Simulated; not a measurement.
# Hg2Ir2In8, a composed functional: a self-consistent calculation at fixed positions

Program: an electronic-structure code (development build), plane waves with its own PAW datasets. The cell is a known structure type with other elements put in, at an estimated volume. It was generated, and needn't be a real material.

## Input

Lengths are in Å, energies in eV and positions fractional. Keys for the starting density, mixing and convergence are left out.

```yaml
crystal:
  lattice:
    - [4.46921701, 0.0, 0.0]
    - [2.234609, -8.35620826, 0.0]
    - [0.0, 0.0, -7.15717411]
  atoms:
    - { symbol: Hg, position: [0.3748, 0.2504, 0.75] }
    - { symbol: Hg, position: [0.6252, 0.7496, 0.25] }
    - { symbol: Ir, position: [0.71906, 0.56188, 0.75] }
    - { symbol: Ir, position: [0.28094, 0.43812, 0.25] }
    - { symbol: In, position: [0.18587, 0.62826, 0.9552] }
    - { symbol: In, position: [0.81413, 0.37174, 0.4552] }
    - { symbol: In, position: [0.81413, 0.37174, 0.0448] }
    - { symbol: In, position: [0.18587, 0.62826, 0.5448] }
    - { symbol: In, position: [0.56541, 0.86918, 0.75] }
    - { symbol: In, position: [0.43459, 0.13082, 0.25] }
    - { symbol: In, position: [0.0, 0.0, 0.0] }
    - { symbol: In, position: [0.0, 0.0, 0.5] }
kpoints:
  mp_grid: { grid: [4, 2, 3], shift: [0.0, 0.0, 0.0] }
magnetization:
  spin_polarized: false
scf:
  occupations: { method: fermi_dirac }
  lower_state_search: "off"
hamiltonian:
  pseudopotentials: { kind: paw }
  xc:
    exchange: { pbe: { weight: 1.0, kappa: 0.488, mu: 0.1729 } }
    correlation: pbe
basis:
  ecutwfc: 420
```

## Result

- Free energy: -95574.1695 eV per cell, -7964.5141 eV per atom (its zero depends on the PAW datasets)
- Energy extrapolated to zero smearing: -95574.0688 eV per cell
- Valence electrons: 178
- k-points at the start of the run: 12
- Spin: not polarised

Electrons near each atom are the smooth valence density's integral over a sphere (radii in Å: Hg 1.40, Ir 1.40, In 1.40). The spheres may overlap, only waves up to 11 Å⁻¹ are summed, and the values aren't ionic charges.

| Atom | Electrons |
|---|---|
| Hg 1 | 18.53 |
| Hg 2 | 18.53 |
| Ir 3 | 16.13 |
| Ir 4 | 16.13 |
| In 5 | 11.60 |
| In 6 | 11.60 |
| In 7 | 11.60 |
| In 8 | 11.60 |
| In 9 | 11.53 |
| In 10 | 11.53 |
| In 11 | 11.44 |
| In 12 | 11.44 |

Long-wave Fourier components of the smooth valence density, as its integral over the cell times exp(-iG·r), in electrons:

| h k l | d, Å | Re | Im |
|---|---|---|---|
| 0 1 0 | 8.356 | -22.3 | 0.00 |
| 0 1 1 | 5.436 | -0.95 | 0.00 |
| 0 1 -1 | 5.436 | 0.95 | 0.00 |
| 1 0 0 | 4.317 | -10.5 | 0.00 |
| 1 1 0 | 4.317 | -10.5 | 0.00 |
| 0 2 0 | 4.178 | 3.37 | 0.00 |
| 1 0 1 | 3.697 | -0.86 | 0.00 |
| 1 0 -1 | 3.697 | 0.86 | 0.00 |
| 1 1 1 | 3.697 | 0.85 | 0.00 |
| 1 1 -1 | 3.697 | -0.85 | 0.00 |
| 0 2 1 | 3.608 | 8.61 | 0.00 |
| 0 2 -1 | 3.608 | -8.61 | 0.00 |
| 0 0 2 | 3.579 | -22.5 | 0.00 |
| 1 -1 0 | 3.486 | 12.0 | 0.00 |

This state isn't known to be the ground state.
